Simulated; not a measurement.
# Cu2FeSnS4, PBE: a self-consistent calculation at fixed positions

Program: an electronic-structure code (development build), plane waves with its own PAW datasets. The cell is strained, with displaced atoms. It was generated, and needn't be a real material.

## Input

Lengths are in Å, energies in eV and positions fractional. Keys for the starting density, mixing and convergence are left out.

```yaml
crystal:
  lattice:
    - [0.009104, 5.54618, 0.018414]
    - [5.504446, 0.009104, -0.003336]
    - [2.760058, 2.759521, -5.477384]
  atoms:
    - { symbol: Cu, position: [0.761222, 0.256881, 0.497627] }
    - { symbol: Cu, position: [0.266163, 0.736471, 0.499961] }
    - { symbol: Fe, position: [0.014828, 0.002872, 0.994238] }
    - { symbol: Sn, position: [0.482734, 0.500464, 0.00927] }
    - { symbol: S, position: [0.626785, 0.613811, 0.261359] }
    - { symbol: S, position: [0.381795, 0.891436, 0.730356] }
    - { symbol: S, position: [0.110272, 0.111674, 0.260932] }
    - { symbol: S, position: [0.884584, 0.387386, 0.738291] }
kpoints:
  mp_grid: { grid: [4, 4, 4], shift: [0.5, 0.5, 0.0] }
magnetization:
  spin_polarized: false
scf:
  occupations: { method: fermi_dirac, width: 0.0765 }
hamiltonian:
  pseudopotentials: { kind: paw }
  xc: pbe
basis:
  ecutwfc: 420
```

## Result

- Free energy: -27364.2375 eV per cell, -3420.5297 eV per atom (its zero depends on the PAW datasets)
- Energy extrapolated to zero smearing: -27364.1364 eV per cell
- Valence electrons: 92
- k-points at the start of the run: 32
- Spin: not polarised

Electrons near each atom are the smooth valence density's integral over a sphere (radii in Å: Cu 1.40, Fe 1.40, Sn 1.40, S 1.32). The spheres may overlap, only waves up to 11 Å⁻¹ are summed, and the values aren't ionic charges.

| Atom | Electrons |
|---|---|
| Cu 1 | 18.63 |
| Cu 2 | 18.60 |
| Fe 3 | 15.39 |
| Sn 4 | 12.34 |
| S 5 | 5.40 |
| S 6 | 5.39 |
| S 7 | 5.39 |
| S 8 | 5.36 |

Long-wave Fourier components of the smooth valence density, as the integral over the cell of the density times exp(-iG·r), in electrons:

| h k l | d, Å | Re | Im |
|---|---|---|---|
| 0 0 1 | 5.485 | -10.6 | -0.42 |
| 1 0 0 | 4.963 | 2.77 | -2.15 |
| 1 0 1 | 4.936 | 4.23 | -1.51 |
| 0 1 1 | 4.922 | 4.86 | 0.84 |
| 0 1 0 | 4.917 | 0.86 | -0.31 |
| 1 1 1 | 3.913 | -9.46 | 0.66 |
| 1 -1 0 | 3.900 | -9.31 | 2.97 |
| 1 1 0 | 3.191 | 49.8 | -13.8 |
| 1 -1 -1 | 3.187 | 49.8 | 8.22 |
| 1 1 2 | 3.180 | 49.8 | 9.43 |
| 1 -1 1 | 3.170 | 49.9 | -14.3 |
| 1 0 -1 | 3.062 | 3.45 | -2.67 |
| 0 1 2 | 3.047 | 2.04 | 1.39 |
| 0 1 -1 | 3.044 | 5.27 | -1.16 |

This state isn't known to be the ground state. Spin polarisation was switched off, and a magnetic state may lie much lower.
